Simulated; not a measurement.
# Li4Sn4Ge4, PBE: a self-consistent calculation at fixed positions

Program: an electronic-structure code (development build), plane waves with its own PAW datasets. The cell is disordered. It was generated, and needn't be a real material.

## Input

Lengths are in Å, energies in eV and positions fractional. Keys for the starting density, mixing and convergence are left out.

```yaml
crystal:
  lattice:
    - [6.491851, -1.197033, 0.311486]
    - [0.192046, 6.590709, 0.008374]
    - [-0.466947, -0.181845, 6.104736]
  atoms:
    - { symbol: Li, position: [0.871484, 0.423413, 0.374366] }
    - { symbol: Li, position: [0.819352, 0.828143, 0.462224] }
    - { symbol: Li, position: [0.895463, 0.194324, 0.953187] }
    - { symbol: Li, position: [0.167898, 0.173111, 0.302762] }
    - { symbol: Sn, position: [0.567011, 0.078381, 0.241443] }
    - { symbol: Sn, position: [0.945966, 0.754981, 0.017647] }
    - { symbol: Sn, position: [0.178763, 0.476566, 0.725872] }
    - { symbol: Sn, position: [0.498382, 0.654857, 0.050198] }
    - { symbol: Ge, position: [0.221976, 0.74103, 0.373262] }
    - { symbol: Ge, position: [0.586671, 0.392671, 0.699847] }
    - { symbol: Ge, position: [0.158877, 0.004146, 0.705981] }
    - { symbol: Ge, position: [0.556507, 0.976192, 0.746875] }
kpoints:
  mp_grid: { grid: [3, 3, 3], shift: [0.5, 0.0, 0.5] }
magnetization:
  spin_polarized: false
scf:
  occupations: { method: fermi_dirac }
  lower_state_search: "off"
hamiltonian:
  pseudopotentials: { kind: paw }
  xc: pbe
basis:
  ecutwfc: 420
```

## Result

- Free energy: -42094.9677 eV per cell, -3507.9140 eV per atom (its zero depends on the PAW datasets)
- Energy extrapolated to zero smearing: -42094.8735 eV per cell
- Valence electrons: 124
- k-points at the start of the run: 14
- Spin: not polarised

Electrons near each atom are the smooth valence density's integral over a sphere (radii in Å: Li 1.40, Sn 1.40, Ge 1.40). The spheres may overlap, only waves up to 11 Å⁻¹ are summed, and the values aren't ionic charges.

| Atom | Electrons |
|---|---|
| Li 1 | 2.62 |
| Li 2 | 2.65 |
| Li 3 | 2.70 |
| Li 4 | 2.56 |
| Sn 5 | 12.20 |
| Sn 6 | 12.22 |
| Sn 7 | 12.24 |
| Sn 8 | 12.24 |
| Ge 9 | 12.83 |
| Ge 10 | 12.68 |
| Ge 11 | 12.80 |
| Ge 12 | 12.79 |

Long-wave Fourier components of the smooth valence density, as its integral over the cell times exp(-iG·r), in electrons:

| h k l | d, Å | Re | Im |
|---|---|---|---|
| 1 0 0 | 6.529 | -14.1 | -10.7 |
| 0 1 0 | 6.513 | 7.89 | 17.4 |
| 0 0 1 | 6.120 | 3.12 | 18.4 |
| 1 -1 0 | 5.011 | -14.0 | -6.31 |
| 0 1 -1 | 4.539 | -15.3 | 13.7 |
| 1 0 -1 | 4.528 | -7.01 | 13.7 |
| 1 0 1 | 4.405 | 3.13 | 11.4 |
| 0 1 1 | 4.385 | 9.90 | 7.36 |
| 1 1 0 | 4.294 | 6.58 | 11.6 |
| 1 -1 1 | 3.887 | 14.4 | 17.2 |
| 1 -1 -1 | 3.867 | 8.82 | -5.40 |
| 1 1 -1 | 3.584 | -8.66 | 1.59 |
| 1 1 1 | 3.449 | -2.35 | -0.74 |
| 2 0 0 | 3.264 | 12.7 | -32.2 |

This state isn't known to be the ground state.
